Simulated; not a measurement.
# Ge2Cl6Rb2, r2SCAN with spin-orbit coupling: a self-consistent calculation at fixed positions

Program: an electronic-structure code (development build), plane waves with its own PAW datasets. The cell is strained, with displaced atoms. It was generated, and needn't be a real material.

## Input

Lengths are in Å, energies in eV and positions fractional. Keys for the starting density, mixing and convergence are left out.

```yaml
crystal:
  lattice:
    - [7.07587, 0.040294, 0.100176]
    - [0.035013, 6.879531, -0.100799]
    - [-1.375626, -0.089058, 5.631511]
  atoms:
    - { symbol: Ge, position: [0.117937, 0.24919, 0.072887] }
    - { symbol: Ge, position: [0.885692, 0.746056, 0.930889] }
    - { symbol: Cl, position: [0.14247, 0.254622, 0.682411] }
    - { symbol: Cl, position: [0.878131, 0.746614, 0.34166] }
    - { symbol: Cl, position: [0.320574, 0.016602, 0.188774] }
    - { symbol: Cl, position: [0.675411, 0.500736, 0.805954] }
    - { symbol: Cl, position: [0.67758, 0.986289, 0.812999] }
    - { symbol: Cl, position: [0.31071, 0.495572, 0.190405] }
    - { symbol: Rb, position: [0.711837, 0.24849, 0.31893] }
    - { symbol: Rb, position: [0.28424, 0.756487, 0.672864] }
kpoints:
  mp_grid: { grid: [3, 3, 3], shift: [0.0, 0.5, 0.0] }
magnetization:
  noncollinear: true
  spin_orbit: true
scf:
  occupations: { method: fermi_dirac, width: 0.0392 }
hamiltonian:
  pseudopotentials: { kind: paw_fr }
  xc: r2scan
basis:
  ecutwfc: 500
```

## Result

- Free energy: -21661.7069 eV per cell, -2166.1707 eV per atom (its zero depends on the PAW datasets)
- Energy extrapolated to zero smearing: -21661.7069 eV per cell
- Valence electrons: 88
- k-points at the start of the run: 14
- Spin: spinor wavefunctions, with every site's spin moment under 0.01 μB

Electrons near each atom are the smooth valence density's integral over a sphere (radii in Å: Ge 1.40, Cl 1.28, Rb 1.40). The spheres may overlap, only waves up to 11 Å⁻¹ are summed, and the values aren't ionic charges.

| Atom | Electrons |
|---|---|
| Ge 1 | 13.11 |
| Ge 2 | 12.88 |
| Cl 3 | 6.25 |
| Cl 4 | 6.23 |
| Cl 5 | 6.32 |
| Cl 6 | 6.27 |
| Cl 7 | 6.29 |
| Cl 8 | 6.31 |
| Rb 9 | 7.47 |
| Rb 10 | 7.47 |

Long-wave Fourier components of the smooth valence density, as its integral over the cell times exp(-iG·r), in electrons:

| h k l | d, Å | Re | Im |
|---|---|---|---|
| 1 0 0 | 6.897 | 13.5 | -1.04 |
| 0 1 0 | 6.877 | -0.26 | -0.28 |
| 0 0 1 | 5.649 | 18.9 | 0.03 |
| 1 0 -1 | 4.945 | 17.0 | 0.39 |
| 1 1 0 | 4.879 | -12.8 | 0.70 |
| 1 -1 0 | 4.861 | 11.5 | -1.10 |
| 0 1 -1 | 4.429 | 12.7 | -0.88 |
| 0 1 1 | 4.304 | -12.5 | -1.03 |
| 1 1 -1 | 4.070 | -16.9 | -0.21 |
| 1 -1 -1 | 3.962 | 15.4 | 0.02 |
| 1 0 1 | 3.958 | 3.39 | -0.78 |
| 1 -1 1 | 3.458 | 13.3 | 0.81 |
| 2 0 0 | 3.449 | -17.7 | -0.73 |
| 0 2 0 | 3.438 | -22.1 | -0.21 |

This state isn't known to be the ground state.
